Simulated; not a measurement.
# Zn4K4O6, a composed functional: a self-consistent calculation at fixed positions

Program: an electronic-structure code (development build), plane waves with its own PAW datasets. The cell is a known structure type with other elements put in, at an estimated volume. It was generated, and needn't be a real material.

## Input

Lengths are in Å, energies in eV and positions fractional. Keys for the starting density, mixing and convergence are left out.

```yaml
crystal:
  lattice:
    - [6.451092, 0.0, 0.0]
    - [0.0, 6.597406, 0.0]
    - [-3.018125, 0.0, 5.785433]
  atoms:
    - { symbol: Zn, position: [0.335, 0.122, 0.073] }
    - { symbol: Zn, position: [0.665, 0.622, 0.427] }
    - { symbol: Zn, position: [0.665, 0.878, 0.927] }
    - { symbol: Zn, position: [0.335, 0.378, 0.573] }
    - { symbol: K, position: [0.152, 0.846, 0.411] }
    - { symbol: K, position: [0.848, 0.346, 0.089] }
    - { symbol: K, position: [0.848, 0.154, 0.589] }
    - { symbol: K, position: [0.152, 0.654, 0.911] }
    - { symbol: O, position: [0.372, 0.425, 0.247] }
    - { symbol: O, position: [0.628, 0.925, 0.253] }
    - { symbol: O, position: [0.628, 0.575, 0.753] }
    - { symbol: O, position: [0.372, 0.075, 0.747] }
    - { symbol: O, position: [0.0, 0.0, 0.0] }
    - { symbol: O, position: [0.0, 0.5, 0.5] }
kpoints:
  mp_grid: { grid: [3, 3, 3], shift: [0.0, 0.0, 0.0] }
magnetization:
  spin_polarized: false
scf:
  occupations: { method: fermi_dirac }
  lower_state_search: "off"
hamiltonian:
  pseudopotentials: { kind: paw }
  xc: { exchange: r2scan, correlation: pbe }
basis:
  ecutwfc: 500
```

## Result

- Free energy: -22884.3182 eV per cell, -1634.5942 eV per atom (its zero depends on the PAW datasets)
- Energy extrapolated to zero smearing: -22884.3180 eV per cell
- Valence electrons: 120
- k-points at the start of the run: 10
- Spin: not polarised

Electrons near each atom are the smooth valence density's integral over a sphere (radii in Å: Zn 1.40, K 1.40, O 0.95). The spheres may overlap, only waves up to 11 Å⁻¹ are summed, and the values aren't ionic charges.

| Atom | Electrons |
|---|---|
| Zn 1 | 11.01 |
| Zn 2 | 11.01 |
| Zn 3 | 11.01 |
| Zn 4 | 11.01 |
| K 5 | 7.92 |
| K 6 | 7.92 |
| K 7 | 7.92 |
| K 8 | 7.92 |
| O 9 | 5.57 |
| O 10 | 5.57 |
| O 11 | 5.57 |
| O 12 | 5.57 |
| O 13 | 5.62 |
| O 14 | 5.62 |

Long-wave Fourier components of the smooth valence density, as the integral over the cell of the density times exp(-iG·r), in electrons:

| h k l | d, Å | Re | Im |
|---|---|---|---|
| 1 0 0 | 5.720 | -8.76 | 0.00 |
| 0 1 1 | 4.350 | 23.4 | 0.00 |
| 0 1 -1 | 4.350 | 23.4 | 0.00 |
| 1 1 0 | 4.322 | -12.8 | 0.00 |
| 1 -1 0 | 4.322 | 12.8 | 0.00 |
| 1 1 -1 | 4.246 | -5.61 | 0.00 |
| 1 -1 -1 | 4.246 | -5.61 | 0.00 |
| 0 2 0 | 3.299 | 14.8 | 0.00 |
| 1 0 -2 | 3.259 | 26.3 | 0.00 |
| 1 1 1 | 2.996 | -9.58 | 0.00 |
| 1 -1 1 | 2.996 | -9.58 | 0.00 |
| 1 1 -2 | 2.922 | -1.19 | 0.00 |
| 1 -1 -2 | 2.922 | 1.19 | 0.00 |
| 2 1 -1 | 2.896 | 14.2 | 0.00 |

This state isn't known to be the ground state.
